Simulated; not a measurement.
# ScAu2Si2, r2SCAN: a self-consistent calculation at fixed positions

Program: an electronic-structure code (development build), plane waves with its own PAW datasets. The cell is a known structure type with other elements put in, then strained and with its atoms displaced. It was generated, and needn't be a real material.

## Input

Lengths are in Å, energies in eV and positions fractional. Keys for the starting density, mixing and convergence are left out.

```yaml
crystal:
  lattice:
    - [0.006421, 4.061685, -0.007709]
    - [4.037084, 0.006421, -0.01795]
    - [2.044672, 2.043897, -5.226921]
  atoms:
    - { symbol: Sc, position: [0.979901, 0.984113, 0.017824] }
    - { symbol: Au, position: [0.754241, 0.238401, 0.508313] }
    - { symbol: Au, position: [0.276563, 0.766912, 0.470461] }
    - { symbol: Si, position: [0.355859, 0.347586, 0.259174] }
    - { symbol: Si, position: [0.605708, 0.582246, 0.784059] }
kpoints:
  mp_grid: { grid: [5, 5, 4], shift: [0.0, 0.0, 0.0] }
magnetization:
  spin_polarized: false
scf:
  occupations: { method: fermi_dirac, width: 0.1091 }
  lower_state_search: "off"
hamiltonian:
  pseudopotentials: { kind: paw }
  xc: r2scan
basis:
  ecutwfc: 500
```

## Result

- Free energy: -29746.9684 eV per cell, -5949.3937 eV per atom (its zero depends on the PAW datasets)
- Energy extrapolated to zero smearing: -29746.9372 eV per cell
- Valence electrons: 57
- k-points at the start of the run: 51
- Spin: not polarised

Electrons near each atom are the smooth valence density's integral over a sphere (radii in Å: Sc 1.40, Au 1.40, Si 1.40). The spheres may overlap, only waves up to 11 Å⁻¹ are summed, and the values aren't ionic charges.

| Atom | Electrons |
|---|---|
| Sc 1 | 9.34 |
| Au 2 | 18.27 |
| Au 3 | 18.32 |
| Si 4 | 4.13 |
| Si 5 | 3.58 |

Long-wave Fourier components of the smooth valence density, as its integral over the cell times exp(-iG·r), in electrons:

| h k l | d, Å | Re | Im |
|---|---|---|---|
| 0 0 1 | 5.214 | -22.5 | -3.18 |
| 1 0 1 | 3.789 | 3.32 | 0.19 |
| 1 0 0 | 3.780 | 2.90 | 0.84 |
| 0 1 1 | 3.776 | 5.61 | -0.29 |
| 0 1 0 | 3.753 | 7.25 | 0.11 |
| 1 1 1 | 2.868 | -14.7 | 2.17 |
| 1 -1 0 | 2.859 | -14.6 | 1.78 |
| 1 0 2 | 2.646 | 9.81 | -0.54 |
| 0 1 2 | 2.646 | 3.31 | -1.12 |
| 1 0 -1 | 2.636 | 10.1 | 0.90 |
| 0 1 -1 | 2.623 | 1.85 | 1.81 |
| 0 0 2 | 2.607 | 23.7 | 1.81 |
| 1 1 2 | 2.522 | 25.0 | 0.37 |
| 1 -1 -1 | 2.510 | 24.4 | -2.09 |

This state isn't known to be the ground state.
